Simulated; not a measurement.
# Si4Ru2Pr2, PBE +U: a self-consistent calculation at fixed positions

Program: an electronic-structure code (development build), plane waves with its own PAW datasets. The cell matches entry 1533079 of the Crystallography Open Database, at 0.994 times its volume per atom.

## Input

Lengths are in Å, energies in eV and positions fractional. Keys for the starting density, mixing and convergence are left out.

```yaml
crystal:
  lattice:
    - [4.46143604, 0.0, 0.0]
    - [0.0, 4.04732377, 0.0]
    - [-1.75560651, 0.0, 8.06545013]
  atoms:
    - { symbol: Si, position: [0.0336, 0.25, 0.0899] }
    - { symbol: Si, position: [0.9664, 0.75, 0.9101] }
    - { symbol: Ru, position: [0.1179, 0.25, 0.3877] }
    - { symbol: Ru, position: [0.8821, 0.75, 0.6123] }
    - { symbol: Pr, position: [0.4122, 0.25, 0.7988] }
    - { symbol: Pr, position: [0.5878, 0.75, 0.2012] }
    - { symbol: Si, position: [0.6697, 0.25, 0.4926] }
    - { symbol: Si, position: [0.3303, 0.75, 0.5074] }
kpoints:
  mp_grid: { grid: [4, 5, 3], shift: [0.0, 0.0, 0.0] }
magnetization:
  spin_polarized: true
scf:
  occupations: { method: cold, width: 0.0269 }
hamiltonian:
  pseudopotentials: { kind: paw }
  xc: pbe
  hubbard:
    projectors: all-electron-ortho-atomic
    sites: [{ species: Pr, l: f, u_eff: 2.05 }]
basis:
  ecutwfc: 420
```

## Result

- Free energy: -28175.3635 eV per cell, -3521.9204 eV per atom (its zero depends on the PAW datasets)
- Energy extrapolated to zero smearing: -28175.3634 eV per cell
- Valence electrons: 74
- k-points at the start of the run: 31 (the crystal's symmetry wasn't imposed)
- Spin: collinear
- Total spin moment of the cell: about 4.1 μB

Electrons near each atom are the smooth valence density's integral over a sphere (radii in Å: Si 1.40, Ru 1.40, Pr 1.40). The spheres may overlap, only waves up to 11 Å⁻¹ are summed, and the values aren't ionic charges. The spin moments are the program's own, from other spheres that don't overlap.

| Atom | Electrons | Spin moment, μB |
|---|---|---|
| Si 1 | 3.50 | -0.01 |
| Si 2 | 3.50 | -0.01 |
| Ru 3 | 15.56 | -0.01 |
| Ru 4 | 15.56 | -0.01 |
| Pr 5 | 10.45 | 1.99 |
| Pr 6 | 10.45 | 1.99 |
| Si 7 | 4.08 | 0.00 |
| Si 8 | 4.08 | 0.00 |

Long-wave Fourier components of the smooth valence density, as its integral over the cell times exp(-iG·r), in electrons:

| h k l | d, Å | Re | Im |
|---|---|---|---|
| 0 0 1 | 8.066 | -16.8 | 0.00 |
| 1 0 0 | 4.359 | 6.32 | 0.00 |
| 1 0 -1 | 4.230 | -9.55 | 0.00 |
| 0 0 2 | 4.033 | -3.43 | 0.00 |
| 0 1 1 | 3.617 | -3.15 | 0.00 |
| 0 1 -1 | 3.617 | 3.15 | 0.00 |
| 1 0 1 | 3.534 | -14.8 | 0.00 |
| 1 0 -2 | 3.335 | -6.02 | 0.00 |
| 1 1 0 | 2.966 | -17.3 | 0.01 |
| 1 -1 0 | 2.966 | 17.3 | 0.01 |
| 1 1 -1 | 2.924 | 24.7 | 0.00 |
| 1 -1 -1 | 2.924 | -24.7 | 0.00 |
| 0 1 2 | 2.857 | 22.6 | 0.00 |
| 0 1 -2 | 2.857 | -22.6 | 0.00 |

This state isn't known to be the ground state. An open f shell has many self-consistent states, and a run often ends in a higher one.
